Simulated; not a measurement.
# Tl4Pd2Yb2, a composed functional: a self-consistent calculation at fixed positions

Program: an electronic-structure code (development build), plane waves with its own PAW datasets. The cell is a known structure type with other elements put in, then strained and with its atoms displaced. It was generated, and needn't be a real material.

## Input

Lengths are in Å, energies in eV and positions fractional. Keys for the starting density, mixing and convergence are left out.

```yaml
crystal:
  lattice:
    - [4.298207, -0.018197, -0.017457]
    - [2.171381, -5.318283, -0.010595]
    - [0.031636, -0.002763, -7.706646]
  atoms:
    - { symbol: Tl, position: [0.176454, 0.721075, 0.473694] }
    - { symbol: Tl, position: [0.804551, 0.374801, 0.965554] }
    - { symbol: Tl, position: [0.85311, 0.288393, 0.552717] }
    - { symbol: Tl, position: [0.106619, 0.674279, 0.032896] }
    - { symbol: Pd, position: [0.267469, 0.432513, 0.730323] }
    - { symbol: Pd, position: [0.739744, 0.587334, 0.255778] }
    - { symbol: Yb, position: [0.381809, 0.09333, 0.24755] }
    - { symbol: Yb, position: [0.52461, 0.928743, 0.764291] }
kpoints:
  mp_grid: { grid: [5, 4, 3], shift: [0.0, 0.0, 0.5] }
magnetization:
  spin_polarized: false
scf:
  occupations: { method: fermi_dirac, width: 0.0667 }
  lower_state_search: standard
hamiltonian:
  pseudopotentials: { kind: paw }
  xc: { exchange: r2scan, correlation: pbe }
basis:
  ecutwfc: 500
```

## Result

- Free energy: -87406.1350 eV per cell, -10925.7669 eV per atom (its zero depends on the PAW datasets)
- Energy extrapolated to zero smearing: -87406.0806 eV per cell
- Valence electrons: 136
- k-points at the start of the run: 31
- Spin: not polarised

Electrons near each atom are the smooth valence density's integral over a sphere (radii in Å: Tl 1.40, Pd 1.40, Yb 1.40). The spheres may overlap, only waves up to 11 Å⁻¹ are summed, and the values aren't ionic charges.

| Atom | Electrons |
|---|---|
| Tl 1 | 11.52 |
| Tl 2 | 11.61 |
| Tl 3 | 11.50 |
| Tl 4 | 11.62 |
| Pd 5 | 17.66 |
| Pd 6 | 17.62 |
| Yb 7 | 22.03 |
| Yb 8 | 22.05 |

Long-wave Fourier components of the smooth valence density, as its integral over the cell times exp(-iG·r), in electrons:

| h k l | d, Å | Re | Im |
|---|---|---|---|
| 0 0 1 | 7.707 | -0.09 | 1.78 |
| 0 1 0 | 5.309 | -7.98 | 1.24 |
| 0 1 1 | 4.373 | -0.97 | 1.79 |
| 0 1 -1 | 4.371 | -5.01 | 2.73 |
| 1 1 0 | 3.996 | -29.3 | -8.38 |
| 1 0 0 | 3.972 | -15.6 | -7.83 |
| 0 0 2 | 3.853 | -33.2 | -1.97 |
| 1 1 1 | 3.559 | -23.1 | 3.92 |
| 1 0 1 | 3.541 | 4.37 | 0.04 |
| 1 1 -1 | 3.536 | 8.27 | -3.54 |
| 1 0 -1 | 3.520 | -6.08 | 9.55 |
| 0 1 2 | 3.119 | -23.3 | 7.14 |
| 0 1 -2 | 3.118 | -13.0 | -0.99 |
| 1 1 2 | 2.785 | 55.0 | 4.80 |

This state isn't known to be the ground state.
